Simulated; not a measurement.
# Br6TeCs2, PBE: a self-consistent calculation at fixed positions

Program: an electronic-structure code (development build), plane waves with its own PAW datasets. The cell matches entry 7222860 of the Crystallography Open Database, at 0.999 times its volume per atom.

## Input

Lengths are in Å, energies in eV and positions fractional. Keys for the starting density, mixing and convergence are left out.

```yaml
crystal:
  lattice:
    - [0.0, 5.434747, 5.434747]
    - [5.434747, 0.0, 5.434747]
    - [5.434747, 5.434747, 0.0]
  atoms:
    - { symbol: Br, position: [0.7514, 0.2486, 0.2486] }
    - { symbol: Br, position: [0.2486, 0.7514, 0.2486] }
    - { symbol: Br, position: [0.2486, 0.7514, 0.7514] }
    - { symbol: Br, position: [0.7514, 0.2486, 0.7514] }
    - { symbol: Br, position: [0.2486, 0.2486, 0.7514] }
    - { symbol: Br, position: [0.7514, 0.7514, 0.2486] }
    - { symbol: Te, position: [0.0, 0.0, 0.0] }
    - { symbol: Cs, position: [0.25, 0.25, 0.25] }
    - { symbol: Cs, position: [0.75, 0.75, 0.75] }
kpoints:
  mp_grid: { grid: [3, 3, 3], shift: [0.0, 0.0, 0.0] }
magnetization:
  spin_polarized: false
scf:
  occupations: { method: fermi_dirac }
  lower_state_search: "off"
hamiltonian:
  pseudopotentials: { kind: paw }
  xc: pbe
basis:
  ecutwfc: 420
```

## Result

- Free energy: -35030.3881 eV per cell, -3892.2653 eV per atom (its zero depends on the PAW datasets)
- Energy extrapolated to zero smearing: -35030.3881 eV per cell
- Valence electrons: 76
- k-points at the start of the run: 4
- Spin: not polarised

Electrons near each atom are the smooth valence density's integral over a sphere (radii in Å: Br 1.40, Te 1.40, Cs 1.40). The spheres may overlap, only waves up to 11 Å⁻¹ are summed, and the values aren't ionic charges.

| Atom | Electrons |
|---|---|
| Br 1 | 6.05 |
| Br 2 | 6.05 |
| Br 3 | 6.05 |
| Br 4 | 6.05 |
| Br 5 | 6.05 |
| Br 6 | 6.05 |
| Te 7 | 13.84 |
| Cs 8 | 6.68 |
| Cs 9 | 6.68 |

Long-wave Fourier components of the smooth valence density, as its integral over the cell times exp(-iG·r), in electrons:

| h k l | d, Å | Re | Im |
|---|---|---|---|
| 0 0 1 | 6.276 | 13.9 | 0.00 |
| 0 1 0 | 6.276 | 13.9 | 0.00 |
| 1 0 0 | 6.276 | 13.9 | 0.00 |
| 1 1 1 | 6.276 | 13.9 | 0.00 |
| 0 1 1 | 5.435 | 11.4 | 0.00 |
| 1 0 1 | 5.435 | 11.4 | 0.00 |
| 1 1 0 | 5.435 | 11.4 | 0.00 |
| 0 1 -1 | 3.843 | 11.6 | 0.00 |
| 1 0 -1 | 3.843 | 11.6 | 0.00 |
| 1 1 2 | 3.843 | 11.6 | 0.00 |
| 1 -1 0 | 3.843 | 11.6 | 0.00 |
| 1 2 1 | 3.843 | 11.6 | 0.00 |
| 2 1 1 | 3.843 | 11.6 | 0.00 |
| 0 1 2 | 3.277 | 9.83 | 0.00 |

This state isn't known to be the ground state.
